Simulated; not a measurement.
# Tl6Ti10, a composed functional: a self-consistent calculation at fixed positions

Program: an electronic-structure code (development build), plane waves with its own PAW datasets. The cell is a known structure type with other elements put in, at an estimated volume. It was generated, and needn't be a real material.

## Input

Lengths are in Å, energies in eV and positions fractional. Keys for the starting density, mixing and convergence are left out.

```yaml
crystal:
  lattice:
    - [4.129462, 7.152435, 0.0]
    - [-4.129462, 7.152435, 0.0]
    - [0.0, 0.0, 5.72328]
  atoms:
    - { symbol: Tl, position: [0.6, 0.4, 0.25] }
    - { symbol: Tl, position: [0.6, 0.0, 0.75] }
    - { symbol: Tl, position: [0.0, 0.6, 0.25] }
    - { symbol: Tl, position: [0.4, 0.6, 0.75] }
    - { symbol: Tl, position: [0.4, 0.0, 0.25] }
    - { symbol: Tl, position: [0.0, 0.4, 0.75] }
    - { symbol: Ti, position: [0.3333, 0.3334, 0.0] }
    - { symbol: Ti, position: [0.6666, 0.6667, 0.5] }
    - { symbol: Ti, position: [0.6667, 0.6666, 0.0] }
    - { symbol: Ti, position: [0.3334, 0.3333, 0.5] }
    - { symbol: Ti, position: [0.23, 0.77, 0.25] }
    - { symbol: Ti, position: [0.23, 0.0, 0.75] }
    - { symbol: Ti, position: [0.0, 0.23, 0.25] }
    - { symbol: Ti, position: [0.77, 0.23, 0.75] }
    - { symbol: Ti, position: [0.77, 0.0, 0.25] }
    - { symbol: Ti, position: [0.0, 0.77, 0.75] }
kpoints:
  mp_grid: { grid: [3, 3, 3], shift: [0.0, 0.0, 0.0] }
magnetization:
  spin_polarized: false
scf:
  occupations: { method: fermi_dirac }
  lower_state_search: "off"
hamiltonian:
  pseudopotentials: { kind: paw }
  xc: { exchange: r2scan, correlation: pbesol }
basis:
  ecutwfc: 500
```

## Result

- Free energy: -93914.1659 eV per cell, -5869.6354 eV per atom (its zero depends on the PAW datasets)
- Energy extrapolated to zero smearing: -93913.8745 eV per cell
- Valence electrons: 198
- k-points at the start of the run: 10
- Spin: not polarised

Electrons near each atom are the smooth valence density's integral over a sphere (radii in Å: Tl 1.40, Ti 1.40). The spheres may overlap, only waves up to 11 Å⁻¹ are summed, and the values aren't ionic charges.

| Atom | Electrons |
|---|---|
| Tl 1 | 11.59 |
| Tl 2 | 11.58 |
| Tl 3 | 11.58 |
| Tl 4 | 11.59 |
| Tl 5 | 11.58 |
| Tl 6 | 11.58 |
| Ti 7 | 10.72 |
| Ti 8 | 10.72 |
| Ti 9 | 10.72 |
| Ti 10 | 10.72 |
| Ti 11 | 10.49 |
| Ti 12 | 10.49 |
| Ti 13 | 10.49 |
| Ti 14 | 10.49 |
| Ti 15 | 10.49 |
| Ti 16 | 10.49 |

Long-wave Fourier components of the smooth valence density, as its integral over the cell times exp(-iG·r), in electrons:

| h k l | d, Å | Re | Im |
|---|---|---|---|
| 0 1 0 | 7.152 | -8.80 | 0.00 |
| 1 0 0 | 7.152 | -8.80 | 0.00 |
| 1 1 0 | 7.152 | -8.79 | 0.00 |
| 1 -1 0 | 4.130 | -0.78 | 0.00 |
| 1 2 0 | 4.130 | -0.78 | 0.00 |
| 2 1 0 | 4.130 | -0.78 | 0.00 |
| 0 2 0 | 3.576 | -5.34 | 0.00 |
| 2 0 0 | 3.576 | -5.34 | 0.00 |
| 2 2 0 | 3.576 | -5.36 | 0.00 |
| 1 -1 1 | 3.349 | -5.89 | 0.00 |
| 1 -1 -1 | 3.349 | 5.89 | 0.00 |
| 1 2 1 | 3.349 | -5.89 | 0.00 |
| 1 2 -1 | 3.349 | 5.89 | 0.00 |
| 2 1 1 | 3.349 | 5.89 | 0.00 |

This state isn't known to be the ground state.
